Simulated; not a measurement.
# Sr2H2I2, PBE: a self-consistent calculation at fixed positions

Program: an electronic-structure code (development build), plane waves with its own PAW datasets. The cell matches entry 9009184 of the Crystallography Open Database, at 1.011 times its volume per atom.

## Input

Lengths are in Å, energies in eV and positions fractional. Keys for the starting density, mixing and convergence are left out.

```yaml
crystal:
  lattice:
    - [4.386589, 0.0, 0.0]
    - [0.0, 4.386589, 0.0]
    - [0.0, 0.0, 8.480137]
  atoms:
    - { symbol: Sr, position: [0.0, 0.5, 0.2] }
    - { symbol: Sr, position: [0.5, 0.0, 0.8] }
    - { symbol: H, position: [0.0, 0.0, 0.0] }
    - { symbol: H, position: [0.5, 0.5, 0.0] }
    - { symbol: I, position: [0.0, 0.5, 0.7] }
    - { symbol: I, position: [0.5, 0.0, 0.3] }
kpoints:
  mp_grid: { grid: [4, 4, 2], shift: [0.0, 0.0, 0.5] }
magnetization:
  spin_polarized: false
scf:
  occupations: { method: fermi_dirac }
  lower_state_search: "off"
hamiltonian:
  pseudopotentials: { kind: paw }
  xc: pbe
basis:
  ecutwfc: 420
```

## Result

- Free energy: -22151.9892 eV per cell, -3691.9982 eV per atom (its zero depends on the PAW datasets)
- Energy extrapolated to zero smearing: -22151.9892 eV per cell
- Valence electrons: 56
- k-points at the start of the run: 6
- Spin: not polarised

Electrons near each atom are the smooth valence density's integral over a sphere (radii in Å: Sr 1.40, H 0.66, I 1.40). The spheres may overlap, only waves up to 11 Å⁻¹ are summed, and the values aren't ionic charges.

| Atom | Electrons |
|---|---|
| Sr 1 | 7.99 |
| Sr 2 | 7.99 |
| H 3 | 0.60 |
| H 4 | 0.60 |
| I 5 | 15.19 |
| I 6 | 15.19 |

Long-wave Fourier components of the smooth valence density, as its integral over the cell times exp(-iG·r), in electrons:

| h k l | d, Å | Re | Im |
|---|---|---|---|
| 0 0 1 | 8.480 | -2.21 | 0.00 |
| 0 0 2 | 4.240 | -29.1 | 0.00 |
| 0 1 1 | 3.896 | 0.00 | -12.1 |
| 0 1 -1 | 3.896 | 0.00 | 12.1 |
| 1 0 1 | 3.896 | 0.00 | 12.1 |
| 1 0 -1 | 3.896 | 0.00 | -12.1 |
| 1 1 0 | 3.102 | -28.7 | 0.00 |
| 1 -1 0 | 3.102 | -28.7 | 0.00 |
| 0 1 2 | 3.049 | 0.00 | 17.7 |
| 0 1 -2 | 3.049 | 0.00 | -17.7 |
| 1 0 2 | 3.049 | 0.00 | -17.7 |
| 1 0 -2 | 3.049 | 0.00 | 17.7 |
| 1 1 1 | 2.913 | 4.91 | 0.00 |
| 1 1 -1 | 2.913 | 4.91 | 0.00 |

This state isn't known to be the ground state.
